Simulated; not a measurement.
# Mg2S2O8, a composed functional: a self-consistent calculation at fixed positions

Program: an electronic-structure code (development build), plane waves with its own PAW datasets. The cell is strained, with displaced atoms. It was generated, and needn't be a real material.

## Input

Lengths are in Å, energies in eV and positions fractional. Keys for the starting density, mixing and convergence are left out.

```yaml
crystal:
  lattice:
    - [2.574489, 3.93746, -0.001397]
    - [2.606058, -3.958202, -0.005098]
    - [0.008152, -0.003053, -6.532592]
  atoms:
    - { symbol: Mg, position: [0.996672, 0.02725, 0.999437] }
    - { symbol: Mg, position: [0.990286, 0.031758, 0.497877] }
    - { symbol: S, position: [0.391942, 0.650897, 0.759741] }
    - { symbol: S, position: [0.658161, 0.344842, 0.255169] }
    - { symbol: O, position: [0.281446, 0.777603, 0.951856] }
    - { symbol: O, position: [0.733932, 0.219915, 0.43467] }
    - { symbol: O, position: [0.769222, 0.243575, 0.056231] }
    - { symbol: O, position: [0.27486, 0.738439, 0.552892] }
    - { symbol: O, position: [0.688307, 0.791549, 0.752046] }
    - { symbol: O, position: [0.289807, 0.205528, 0.245251] }
    - { symbol: O, position: [0.719513, 0.677333, 0.258027] }
    - { symbol: O, position: [0.242935, 0.342572, 0.764116] }
kpoints:
  mp_grid: { grid: [4, 4, 3], shift: [0.0, 0.5, 0.0] }
magnetization:
  spin_polarized: false
scf:
  occupations: { method: cold, width: 0.0257 }
  lower_state_search: "off"
hamiltonian:
  pseudopotentials: { kind: paw }
  xc: { exchange: r2scan, correlation: pbesol }
basis:
  ecutwfc: 500
```

## Result

- Free energy: -10233.3203 eV per cell, -852.7767 eV per atom (its zero depends on the PAW datasets)
- Energy extrapolated to zero smearing: -10233.3203 eV per cell
- Valence electrons: 80
- k-points at the start of the run: 24
- Spin: not polarised

Electrons near each atom are the smooth valence density's integral over a sphere (radii in Å: Mg 1.40, S 1.32, O 0.95). The spheres may overlap, only waves up to 11 Å⁻¹ are summed, and the values aren't ionic charges.

| Atom | Electrons |
|---|---|
| Mg 1 | 9.70 |
| Mg 2 | 9.45 |
| S 3 | 11.22 |
| S 4 | 9.56 |
| O 5 | 5.91 |
| O 6 | 6.13 |
| O 7 | 5.97 |
| O 8 | 5.89 |
| O 9 | 6.35 |
| O 10 | 5.93 |
| O 11 | 5.98 |
| O 12 | 6.24 |

Long-wave Fourier components of the smooth valence density, as the integral over the cell of the density times exp(-iG·r), in electrons:

| h k l | d, Å | Re | Im |
|---|---|---|---|
| 0 0 1 | 6.533 | 0.82 | -0.87 |
| 0 1 0 | 4.347 | 11.1 | -2.52 |
| 1 0 0 | 4.316 | 5.51 | 0.85 |
| 1 -1 0 | 3.948 | 10.7 | 8.53 |
| 0 1 1 | 3.623 | -12.1 | -1.59 |
| 0 1 -1 | 3.615 | 13.0 | 0.59 |
| 1 0 1 | 3.603 | 12.1 | -1.98 |
| 1 0 -1 | 3.598 | -10.5 | -0.36 |
| 1 -1 -1 | 3.380 | 14.5 | -0.79 |
| 1 -1 1 | 3.377 | -14.1 | -0.34 |
| 0 0 2 | 3.266 | 5.28 | 2.04 |
| 0 1 2 | 2.615 | 18.3 | -1.64 |
| 0 1 -2 | 2.608 | 17.4 | -2.62 |
| 1 0 2 | 2.606 | 17.1 | -0.88 |

This state isn't known to be the ground state.
